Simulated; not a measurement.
# K10Cu2Cr4, PBE: a self-consistent calculation at fixed positions

Program: an electronic-structure code (development build), plane waves with its own PAW datasets. The cell is a known structure type with other elements put in, then strained and with its atoms displaced. It was generated, and needn't be a real material.

## Input

Lengths are in Å, energies in eV and positions fractional. Keys for the starting density, mixing and convergence are left out.

```yaml
crystal:
  lattice:
    - [5.068704, -0.095634, -0.061392]
    - [-2.617173, 4.512549, 0.050573]
    - [-0.21432, 0.080125, 17.848569]
  atoms:
    - { symbol: K, position: [0.315288, 0.659718, 0.549934] }
    - { symbol: K, position: [0.66217, 0.343712, 0.044124] }
    - { symbol: K, position: [0.329007, 0.658235, 0.949463] }
    - { symbol: K, position: [0.658302, 0.327372, 0.44894] }
    - { symbol: K, position: [0.999601, 0.003927, 0.149796] }
    - { symbol: K, position: [0.994317, 0.998883, 0.644361] }
    - { symbol: K, position: [0.986501, 0.988358, 0.352766] }
    - { symbol: K, position: [0.017736, 0.018369, 0.855323] }
    - { symbol: K, position: [0.334145, 0.671779, 0.74923] }
    - { symbol: K, position: [0.692519, 0.357805, 0.250108] }
    - { symbol: Cu, position: [0.316721, 0.66059, 0.250436] }
    - { symbol: Cu, position: [0.662883, 0.334323, 0.748139] }
    - { symbol: Cr, position: [0.32472, 0.668173, 0.376431] }
    - { symbol: Cr, position: [0.659045, 0.325921, 0.874711] }
    - { symbol: Cr, position: [0.327345, 0.662946, 0.124088] }
    - { symbol: Cr, position: [0.662197, 0.331984, 0.626793] }
kpoints:
  mp_grid: { grid: [4, 4, 1], shift: [0.0, 0.5, 0.5] }
magnetization:
  spin_polarized: false
scf:
  occupations: { method: fermi_dirac }
  lower_state_search: "off"
hamiltonian:
  pseudopotentials: { kind: paw }
  xc: pbe
basis:
  ecutwfc: 420
```

## Result

- Free energy: -42111.7540 eV per cell, -2631.9846 eV per atom (its zero depends on the PAW datasets)
- Energy extrapolated to zero smearing: -42111.0111 eV per cell
- Valence electrons: 184
- k-points at the start of the run: 8
- Spin: not polarised

Electrons near each atom are the smooth valence density's integral over a sphere (radii in Å: K 1.40, Cu 1.40, Cr 1.40). The spheres may overlap, only waves up to 11 Å⁻¹ are summed, and the values aren't ionic charges.

| Atom | Electrons |
|---|---|
| K 1 | 7.94 |
| K 2 | 7.95 |
| K 3 | 7.95 |
| K 4 | 7.94 |
| K 5 | 7.97 |
| K 6 | 7.97 |
| K 7 | 7.97 |
| K 8 | 7.99 |
| K 9 | 7.94 |
| K 10 | 7.97 |
| Cu 11 | 18.74 |
| Cu 12 | 18.80 |
| Cr 13 | 13.19 |
| Cr 14 | 13.19 |
| Cr 15 | 13.16 |
| Cr 16 | 13.26 |

Long-wave Fourier components of the smooth valence density, as its integral over the cell times exp(-iG·r), in electrons:

| h k l | d, Å | Re | Im |
|---|---|---|---|
| 0 0 1 | 17.844 | -0.28 | 0.28 |
| 0 0 2 | 8.922 | -35.2 | 0.32 |
| 0 0 3 | 5.948 | 1.59 | 0.78 |
| 1 -1 0 | 4.477 | -34.1 | -1.51 |
| 0 1 0 | 4.462 | -34.8 | -0.62 |
| 0 0 4 | 4.461 | -13.2 | 2.06 |
| 1 -1 -1 | 4.369 | -37.1 | -1.03 |
| 0 1 1 | 4.337 | 39.2 | 0.45 |
| 1 0 0 | 4.336 | -30.3 | -2.08 |
| 0 1 -1 | 4.321 | -40.3 | -2.30 |
| 1 -1 1 | 4.317 | 39.2 | 1.55 |
| 1 0 -1 | 4.230 | 37.1 | 3.52 |
| 1 0 1 | 4.198 | -38.3 | -4.57 |
| 1 -1 -2 | 4.043 | 6.65 | 1.27 |

This state isn't known to be the ground state.
